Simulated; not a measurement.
# Br2GaRb4, a composed functional: a self-consistent calculation at fixed positions

Program: an electronic-structure code (development build), plane waves with its own PAW datasets. The cell is a known structure type with other elements put in, at an estimated volume. It was generated, and needn't be a real material.

## Input

Lengths are in Å, energies in eV and positions fractional. Keys for the starting density, mixing and convergence are left out.

```yaml
crystal:
  lattice:
    - [0.0, 5.520505, 0.0]
    - [5.520505, 0.0, 0.0]
    - [2.760253, 2.760253, -8.746209]
  atoms:
    - { symbol: Br, position: [0.35614, 0.35614, 0.28772] }
    - { symbol: Br, position: [0.64386, 0.64386, 0.71228] }
    - { symbol: Ga, position: [0.0, 0.0, 0.0] }
    - { symbol: Rb, position: [0.15489, 0.15489, 0.69022] }
    - { symbol: Rb, position: [0.84511, 0.84511, 0.30978] }
    - { symbol: Rb, position: [0.5, 0.0, 0.0] }
    - { symbol: Rb, position: [0.0, 0.5, 0.0] }
kpoints:
  mp_grid: { grid: [4, 4, 2], shift: [0.0, 0.0, 0.0] }
magnetization:
  spin_polarized: false
scf:
  occupations: { method: fermi_dirac }
  lower_state_search: "off"
hamiltonian:
  pseudopotentials: { kind: paw }
  xc: { exchange: { slater: 0.28, b88: 0.72 }, correlation: lda }
basis:
  ecutwfc: 420
```

## Result

- Free energy: -22505.3182 eV per cell, -3215.0455 eV per atom (its zero depends on the PAW datasets)
- Energy extrapolated to zero smearing: -22505.2245 eV per cell
- Valence electrons: 63
- k-points at the start of the run: 14
- Spin: not polarised

Electrons near each atom are the smooth valence density's integral over a sphere (radii in Å: Br 1.40, Ga 1.40, Rb 1.40). The spheres may overlap, only waves up to 11 Å⁻¹ are summed, and the values aren't ionic charges.

| Atom | Electrons |
|---|---|
| Br 1 | 6.06 |
| Br 2 | 6.06 |
| Ga 3 | 12.33 |
| Rb 4 | 7.53 |
| Rb 5 | 7.53 |
| Rb 6 | 7.59 |
| Rb 7 | 7.59 |

Long-wave Fourier components of the smooth valence density, as its integral over the cell times exp(-iG·r), in electrons:

| h k l | d, Å | Re | Im |
|---|---|---|---|
| 0 0 1 | 8.746 | 19.6 | 0.00 |
| 0 1 0 | 5.265 | 12.4 | 0.00 |
| 0 1 1 | 5.265 | 12.4 | 0.00 |
| 1 0 1 | 5.265 | 12.4 | 0.00 |
| 1 0 0 | 5.265 | 12.4 | 0.00 |
| 0 0 2 | 4.373 | 5.78 | 0.00 |
| 0 1 2 | 4.009 | 7.78 | 0.00 |
| 0 1 -1 | 4.009 | 7.78 | 0.00 |
| 1 0 2 | 4.009 | 7.78 | 0.00 |
| 1 0 -1 | 4.009 | 7.78 | 0.00 |
| 1 1 1 | 3.904 | 19.2 | 0.00 |
| 1 -1 0 | 3.904 | 19.2 | 0.00 |
| 1 -1 1 | 3.565 | -5.61 | 0.00 |
| 1 1 0 | 3.565 | -5.61 | 0.00 |

This state isn't known to be the ground state.
